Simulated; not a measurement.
# Au8Pb4P8, r2SCAN: a self-consistent calculation at fixed positions

Program: an electronic-structure code (development build), plane waves with its own PAW datasets. The cell is a slab in vacuum. It was generated, and needn't be a real material.

## Input

Lengths are in Å, energies in eV and positions fractional. Keys for the starting density, mixing and convergence are left out.

```yaml
crystal:
  lattice:
    - [12.477139, 0.0, 0.0]
    - [0.490017, -3.158822, 0.0]
    - [0.0, 0.0, 26.59337003]
  atoms:
    - { symbol: Au, position: [0.561433, 0.80004, 0.49687838] }
    - { symbol: Au, position: [0.349208, 0.590088, 0.68037146] }
    - { symbol: Au, position: [0.121464, 0.557993, 0.42258087] }
    - { symbol: Au, position: [0.946053, 0.255037, 0.6115759] }
    - { symbol: Au, position: [0.842587, 0.827878, 0.46121221] }
    - { symbol: Au, position: [0.620094, 0.363836, 0.64069785] }
    - { symbol: Au, position: [0.440816, 0.918308, 0.36621293] }
    - { symbol: Au, position: [0.240202, 0.500192, 0.56606806] }
    - { symbol: Pb, position: [0.668766, 0.308988, 0.40444196] }
    - { symbol: Pb, position: [0.440161, 0.912102, 0.59309577] }
    - { symbol: Pb, position: [0.230155, 0.519631, 0.31962854] }
    - { symbol: Pb, position: [0.025232, 0.150454, 0.51389679] }
    - { symbol: P, position: [0.939587, 0.149734, 0.34144784] }
    - { symbol: P, position: [0.723154, 0.846107, 0.53336631] }
    - { symbol: P, position: [0.260268, 0.546978, 0.47210808] }
    - { symbol: P, position: [0.089642, 0.129281, 0.65829737] }
    - { symbol: P, position: [0.962929, 0.672155, 0.38848817] }
    - { symbol: P, position: [0.746644, 0.352501, 0.58674972] }
    - { symbol: P, position: [0.400635, 0.063388, 0.44889858] }
    - { symbol: P, position: [0.194395, 0.638825, 0.63540748] }
kpoints:
  mp_grid: { grid: [2, 6, 1], shift: [0.0, 0.5, 0.0] }
magnetization:
  spin_polarized: false
scf:
  occupations: { method: gaussian, width: 0.1585 }
  lower_state_search: "off"
hamiltonian:
  pseudopotentials: { kind: paw }
  xc: r2scan
efield:
  axis: 3
  dipole_correction: true
basis:
  ecutwfc: 500
```

## Result

- Free energy: -159058.3263 eV per cell, -7952.9163 eV per atom (its zero depends on the PAW datasets)
- Energy extrapolated to zero smearing: -159058.2796 eV per cell
- Valence electrons: 248
- k-points at the start of the run: 6
- Spin: not polarised

Electrons near each atom are the smooth valence density's integral over a sphere (radii in Å: Au 1.40, Pb 1.40, P 1.39). The spheres may overlap, only waves up to 11 Å⁻¹ are summed, and the values aren't ionic charges.

| Atom | Electrons |
|---|---|
| Au 1 | 18.03 |
| Au 2 | 17.89 |
| Au 3 | 18.31 |
| Au 4 | 18.05 |
| Au 5 | 17.98 |
| Au 6 | 17.99 |
| Au 7 | 17.82 |
| Au 8 | 18.33 |
| Pb 9 | 11.93 |
| Pb 10 | 12.03 |
| Pb 11 | 11.89 |
| Pb 12 | 12.01 |
| P 13 | 4.91 |
| P 14 | 5.17 |
| P 15 | 4.92 |
| P 16 | 5.21 |
| P 17 | 5.57 |
| P 18 | 5.32 |
| P 19 | 4.73 |
| P 20 | 6.20 |

Long-wave Fourier components of the smooth valence density, as its integral over the cell times exp(-iG·r), in electrons:

| h k l | d, Å | Re | Im |
|---|---|---|---|
| 0 0 1 | 26.593 | -192 | 13.8 |
| 0 0 2 | 13.297 | 69.0 | -14.7 |
| 1 0 0 | 12.330 | -11.0 | -22.5 |
| 1 0 1 | 11.186 | 3.41 | -0.82 |
| 1 0 -1 | 11.186 | 3.07 | 16.1 |
| 1 0 2 | 9.041 | 9.58 | 25.5 |
| 1 0 -2 | 9.041 | 14.4 | 11.9 |
| 0 0 3 | 8.864 | 28.2 | 1.56 |
| 1 0 3 | 7.197 | -10.9 | -24.5 |
| 1 0 -3 | 7.197 | -27.0 | -26.6 |
| 0 0 4 | 6.648 | -49.3 | 14.3 |
| 2 0 0 | 6.165 | 7.71 | -1.37 |
| 2 0 1 | 6.006 | -15.3 | 7.20 |
| 2 0 -1 | 6.006 | -3.86 | 5.22 |

This state isn't known to be the ground state.
